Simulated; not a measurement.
# Hg2Se2, PBE with spin-orbit coupling: a self-consistent calculation at fixed positions

Program: an electronic-structure code (development build), plane waves with its own PAW datasets. The cell is a known structure type with other elements put in, at an estimated volume. It was generated, and needn't be a real material.

## Input

Lengths are in Å, energies in eV and positions fractional. Keys for the starting density, mixing and convergence are left out.

```yaml
crystal:
  lattice:
    - [2.165236, 3.750299, 0.0]
    - [-2.165236, 3.750299, 0.0]
    - [0.0, 0.0, 7.067379]
  atoms:
    - { symbol: Hg, position: [0.66667, 0.66666, 0.0] }
    - { symbol: Hg, position: [0.33334, 0.33333, 0.5] }
    - { symbol: Se, position: [0.66667, 0.66666, 0.375] }
    - { symbol: Se, position: [0.33334, 0.33333, 0.875] }
kpoints:
  mp_grid: { grid: [5, 5, 3], shift: [0.0, 0.0, 0.5] }
magnetization:
  noncollinear: true
  spin_orbit: true
scf:
  occupations: { method: fermi_dirac }
hamiltonian:
  pseudopotentials: { kind: paw_fr }
  xc: pbe
basis:
  ecutwfc: 420
```

## Result

- Free energy: -38647.4323 eV per cell, -9661.8581 eV per atom (its zero depends on the PAW datasets)
- Energy extrapolated to zero smearing: -38647.4297 eV per cell
- Valence electrons: 72
- k-points at the start of the run: 10
- Spin: spinor wavefunctions, with every site's spin moment under 0.01 μB

Electrons near each atom are the smooth valence density's integral over a sphere (radii in Å: Hg 1.40, Se 1.40). The spheres may overlap, only waves up to 11 Å⁻¹ are summed, and the values aren't ionic charges.

| Atom | Electrons |
|---|---|
| Hg 1 | 18.62 |
| Hg 2 | 18.62 |
| Se 3 | 15.02 |
| Se 4 | 15.02 |

Long-wave Fourier components of the smooth valence density, as its integral over the cell times exp(-iG·r), in electrons:

| h k l | d, Å | Re | Im |
|---|---|---|---|
| 0 1 0 | 3.750 | -26.9 | 0.00 |
| 1 0 0 | 3.750 | -26.9 | 0.00 |
| 1 1 0 | 3.750 | -26.9 | 0.00 |
| 0 0 2 | 3.534 | 28.1 | 23.9 |
| 0 1 1 | 3.313 | 14.1 | 9.17 |
| 0 1 -1 | 3.313 | -14.1 | 9.17 |
| 1 0 1 | 3.313 | 14.1 | 9.17 |
| 1 0 -1 | 3.313 | -14.1 | 9.17 |
| 1 1 1 | 3.313 | -14.1 | -9.17 |
| 1 1 -1 | 3.313 | 14.1 | -9.17 |
| 0 1 2 | 2.572 | -10.8 | -9.73 |
| 0 1 -2 | 2.572 | -10.8 | 9.73 |
| 1 0 2 | 2.572 | -10.8 | -9.73 |
| 1 0 -2 | 2.572 | -10.8 | 9.73 |

This state isn't known to be the ground state.
